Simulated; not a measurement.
# DyBrBi2O4, r2SCAN: a self-consistent calculation at fixed positions

Program: an electronic-structure code (development build), plane waves with its own PAW datasets. The cell is strained, with displaced atoms. It was generated, and needn't be a real material.

## Input

Lengths are in Å, energies in eV and positions fractional. Keys for the starting density, mixing and convergence are left out.

```yaml
crystal:
  lattice:
    - [3.903906, -0.069984, -0.090019]
    - [-0.069984, 3.787024, -0.012059]
    - [-0.212566, -0.028475, 8.909157]
  atoms:
    - { symbol: Dy, position: [0.991779, 0.992812, 0.011599] }
    - { symbol: Br, position: [0.003345, 0.969139, 0.503572] }
    - { symbol: Bi, position: [0.537835, 0.49615, 0.733569] }
    - { symbol: Bi, position: [0.48556, 0.498795, 0.261003] }
    - { symbol: O, position: [0.489396, 0.006053, 0.826438] }
    - { symbol: O, position: [0.034458, 0.534242, 0.854631] }
    - { symbol: O, position: [0.518028, 0.012564, 0.144725] }
    - { symbol: O, position: [0.950403, 0.506197, 0.12559] }
kpoints:
  mp_grid: { grid: [5, 5, 2], shift: [0.0, 0.0, 0.0] }
magnetization:
  spin_polarized: false
scf:
  occupations: { method: fermi_dirac, width: 0.0962 }
  lower_state_search: standard
hamiltonian:
  pseudopotentials: { kind: paw }
  xc: r2scan
basis:
  ecutwfc: 500
```

## Result

- Free energy: -40507.5329 eV per cell, -5063.4416 eV per atom (its zero depends on the PAW datasets)
- Energy extrapolated to zero smearing: -40507.4157 eV per cell
- Valence electrons: 81
- k-points at the start of the run: 26
- Spin: not polarised

Electrons near each atom are the smooth valence density's integral over a sphere (radii in Å: Dy 1.40, Br 1.40, Bi 1.40, O 0.95). The spheres may overlap, only waves up to 11 Å⁻¹ are summed, and the values aren't ionic charges.

| Atom | Electrons |
|---|---|
| Dy 1 | 18.08 |
| Br 2 | 6.12 |
| Bi 3 | 12.93 |
| Bi 4 | 12.75 |
| O 5 | 5.80 |
| O 6 | 5.75 |
| O 7 | 5.81 |
| O 8 | 5.80 |

Long-wave Fourier components of the smooth valence density, as the integral over the cell of the density times exp(-iG·r), in electrons:

| h k l | d, Å | Re | Im |
|---|---|---|---|
| 0 0 1 | 8.902 | 23.8 | -0.11 |
| 0 0 2 | 4.451 | -6.55 | -4.15 |
| 1 0 0 | 3.899 | -0.62 | 2.79 |
| 0 1 0 | 3.785 | -0.52 | 1.85 |
| 1 0 -1 | 3.635 | 13.3 | 2.02 |
| 1 0 1 | 3.511 | 12.6 | 0.50 |
| 0 1 -1 | 3.493 | 11.5 | 1.12 |
| 0 1 1 | 3.474 | 10.1 | -0.36 |
| 1 0 -2 | 3.004 | 29.5 | 0.57 |
| 0 0 3 | 2.967 | -2.52 | -6.14 |
| 0 1 -2 | 2.894 | 28.0 | 2.97 |
| 0 1 2 | 2.873 | 26.1 | -0.54 |
| 1 0 2 | 2.867 | 35.3 | -0.95 |
| 1 -1 0 | 2.767 | 11.3 | -3.47 |

This state isn't known to be the ground state. Spin polarisation was switched off, and a magnetic state may lie much lower.
